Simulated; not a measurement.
# BiO2Er2, PBE: a self-consistent calculation at fixed positions

Program: an electronic-structure code (development build), plane waves with its own PAW datasets. The system is an isolated atom, molecule or cluster in a periodic box.

## Input

Lengths are in Å, energies in eV and positions fractional. Keys for the starting density, mixing and convergence are left out.

```yaml
crystal:
  lattice:
    - [11.726351, 0.0, 0.0]
    - [0.0, 11.259616, 0.0]
    - [0.0, 0.0, 11.617656]
  atoms:
    - { symbol: Bi, position: [0.367900075, 0.443836717, 0.458963081] }
    - { symbol: O, position: [0.497231915, 0.453818627, 0.557955944] }
    - { symbol: Er, position: [0.632099925, 0.383150299, 0.490280746] }
    - { symbol: O, position: [0.485702098, 0.387693334, 0.371342127] }
    - { symbol: Er, position: [0.520526504, 0.616849701, 0.628657873] }
kpoints:
  mp_grid: { grid: [1, 1, 1], shift: [0.0, 0.0, 0.0] }
magnetization:
  spin_polarized: false
scf:
  occupations: { method: methfessel_paxton, width: 0.1435 }
  lower_state_search: "off"
hamiltonian:
  pseudopotentials: { kind: paw }
  xc: pbe
total_charge: 1
basis:
  ecutwfc: 420
```

## Result

- Free energy: -37696.1987 eV per cell, -7539.2397 eV per atom (its zero depends on the PAW datasets)
- Energy extrapolated to zero smearing: -37696.1755 eV per cell
- Valence electrons: 70
- k-points at the start of the run: 1
- Spin: not polarised

Electrons near each atom are the smooth valence density's integral over a sphere (radii in Å: Bi 1.40, O 0.95, Er 1.40). The spheres may overlap, only waves up to 11 Å⁻¹ are summed, and the values aren't ionic charges.

| Atom | Electrons |
|---|---|
| Bi 1 | 13.46 |
| O 2 | 5.96 |
| Er 3 | 20.36 |
| O 4 | 5.78 |
| Er 5 | 20.16 |

Long-wave Fourier components of the smooth valence density, as its integral over the cell times exp(-iG·r), in electrons:

| h k l | d, Å | Re | Im |
|---|---|---|---|
| 1 0 0 | 11.726 | -56.4 | 6.98 |
| 0 0 1 | 11.618 | -58.5 | 7.91 |
| 0 1 0 | 11.260 | -54.5 | -10.4 |
| 1 0 1 | 8.253 | 42.0 | -15.6 |
| 1 0 -1 | 8.253 | 49.7 | 2.44 |
| 1 1 0 | 8.122 | 48.1 | 1.13 |
| 1 -1 0 | 8.122 | 39.4 | -7.79 |
| 0 1 1 | 8.085 | 32.0 | 7.09 |
| 0 1 -1 | 8.085 | 59.7 | 18.2 |
| 1 1 1 | 6.656 | -24.9 | 2.12 |
| 1 1 -1 | 6.656 | -56.9 | -9.46 |
| 1 -1 1 | 6.656 | -40.5 | 17.3 |
| 1 -1 -1 | 6.656 | -21.4 | 2.69 |
| 2 0 0 | 5.863 | 27.2 | -10.5 |

This state isn't known to be the ground state.
